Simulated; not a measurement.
# Sb2Rh2La2, PBE: a self-consistent calculation at fixed positions

Program: an electronic-structure code (development build), plane waves with its own PAW datasets. The cell is a known structure type with other elements put in, at an estimated volume. It was generated, and needn't be a real material.

## Input

Lengths are in Å, energies in eV and positions fractional. Keys for the starting density, mixing and convergence are left out.

```yaml
crystal:
  lattice:
    - [0.0, 4.359253, 0.0]
    - [4.359253, 0.0, 0.0]
    - [2.179627, 2.179627, -7.782521]
  atoms:
    - { symbol: Sb, position: [0.0, 0.0, 0.0] }
    - { symbol: Sb, position: [0.75, 0.25, 0.5] }
    - { symbol: Rh, position: [0.16511, 0.16511, 0.66978] }
    - { symbol: Rh, position: [0.91511, 0.41511, 0.16978] }
    - { symbol: La, position: [0.5808, 0.5808, 0.8384] }
    - { symbol: La, position: [0.3308, 0.8308, 0.3384] }
kpoints:
  mp_grid: { grid: [4, 4, 3], shift: [0.5, 0.5, 0.0] }
magnetization:
  spin_polarized: false
scf:
  occupations: { method: methfessel_paxton, width: 0.258 }
  lower_state_search: "off"
hamiltonian:
  pseudopotentials: { kind: paw }
  xc: pbe
basis:
  ecutwfc: 420
```

## Result

- Free energy: -38280.6151 eV per cell, -6380.1025 eV per atom (its zero depends on the PAW datasets)
- Energy extrapolated to zero smearing: -38280.6168 eV per cell
- Valence electrons: 86
- k-points at the start of the run: 16
- Spin: not polarised

Electrons near each atom are the smooth valence density's integral over a sphere (radii in Å: Sb 1.40, Rh 1.40, La 1.40). The spheres may overlap, only waves up to 11 Å⁻¹ are summed, and the values aren't ionic charges.

| Atom | Electrons |
|---|---|
| Sb 1 | 13.43 |
| Sb 2 | 13.43 |
| Rh 3 | 16.41 |
| Rh 4 | 16.41 |
| La 5 | 8.18 |
| La 6 | 8.18 |

Long-wave Fourier components of the smooth valence density, as the integral over the cell of the density times exp(-iG·r), in electrons:

| h k l | d, Å | Re | Im |
|---|---|---|---|
| 0 1 0 | 4.198 | 4.05 | -21.0 |
| 0 1 1 | 4.198 | 4.06 | 21.0 |
| 1 0 0 | 4.198 | 21.0 | 4.05 |
| 1 0 1 | 4.198 | 21.0 | -4.06 |
| 0 0 2 | 3.891 | 2.60 | -11.4 |
| 0 1 2 | 3.338 | -6.62 | -2.10 |
| 0 1 -1 | 3.338 | -6.61 | 2.10 |
| 1 0 2 | 3.338 | 2.10 | -6.62 |
| 1 0 -1 | 3.338 | 2.10 | 6.61 |
| 1 -1 1 | 2.866 | 11.0 | 24.3 |
| 1 1 0 | 2.866 | 11.0 | -24.3 |
| 1 1 2 | 2.866 | 11.0 | 24.3 |
| 1 -1 -1 | 2.866 | 11.0 | -24.3 |
| 0 1 3 | 2.533 | 23.8 | 4.43 |

This state isn't known to be the ground state.
